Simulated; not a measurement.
# Ir4Th2, r2SCAN: a self-consistent calculation at fixed positions

Program: an electronic-structure code (development build), plane waves with its own PAW datasets. The cell is a known structure type with other elements put in, at an estimated volume. It was generated, and needn't be a real material.

## Input

Lengths are in Å, energies in eV and positions fractional. Keys for the starting density, mixing and convergence are left out.

```yaml
crystal:
  lattice:
    - [0.0, 3.952554, 3.952554]
    - [3.952554, 0.0, 3.952554]
    - [3.952554, 3.952554, 0.0]
  atoms:
    - { symbol: Ir, position: [0.625, 0.625, 0.625] }
    - { symbol: Ir, position: [0.125, 0.625, 0.625] }
    - { symbol: Ir, position: [0.625, 0.625, 0.125] }
    - { symbol: Ir, position: [0.625, 0.125, 0.625] }
    - { symbol: Th, position: [0.0, 0.0, 0.0] }
    - { symbol: Th, position: [0.25, 0.25, 0.25] }
kpoints:
  mp_grid: { grid: [4, 4, 4], shift: [0.0, 0.0, 0.0] }
magnetization:
  spin_polarized: false
scf:
  occupations: { method: gaussian, width: 0.0155 }
  lower_state_search: "off"
hamiltonian:
  pseudopotentials: { kind: paw }
  xc: r2scan
basis:
  ecutwfc: 500
```

## Result

- Free energy: -74288.5683 eV per cell, -12381.4281 eV per atom (its zero depends on the PAW datasets)
- Energy extrapolated to zero smearing: -74288.5671 eV per cell
- Valence electrons: 92
- k-points at the start of the run: 8
- Spin: not polarised

Electrons near each atom are the smooth valence density's integral over a sphere (radii in Å: Ir 1.40, Th 1.40). The spheres may overlap, only waves up to 11 Å⁻¹ are summed, and the values aren't ionic charges.

| Atom | Electrons |
|---|---|
| Ir 1 | 15.96 |
| Ir 2 | 15.96 |
| Ir 3 | 15.96 |
| Ir 4 | 15.96 |
| Th 5 | 8.54 |
| Th 6 | 8.54 |

Long-wave Fourier components of the smooth valence density, as its integral over the cell times exp(-iG·r), in electrons:

| h k l | d, Å | Re | Im |
|---|---|---|---|
| 0 0 1 | 4.564 | -11.9 | 11.9 |
| 0 1 0 | 4.564 | -11.9 | 11.9 |
| 1 0 0 | 4.564 | -11.9 | 11.9 |
| 1 1 1 | 4.564 | -11.9 | -11.9 |
| 0 1 -1 | 2.795 | 6.26 | 0.00 |
| 1 0 -1 | 2.795 | 6.26 | 0.00 |
| 1 1 2 | 2.795 | 6.26 | 0.00 |
| 1 2 1 | 2.795 | 6.26 | 0.00 |
| 1 -1 0 | 2.795 | 6.26 | 0.00 |
| 2 1 1 | 2.795 | 6.26 | 0.00 |
| 0 1 2 | 2.384 | 12.8 | 12.8 |
| 0 2 1 | 2.384 | 12.8 | 12.8 |
| 1 0 2 | 2.384 | 12.8 | 12.8 |
| 1 1 -1 | 2.384 | 12.8 | -12.8 |

This state isn't known to be the ground state.
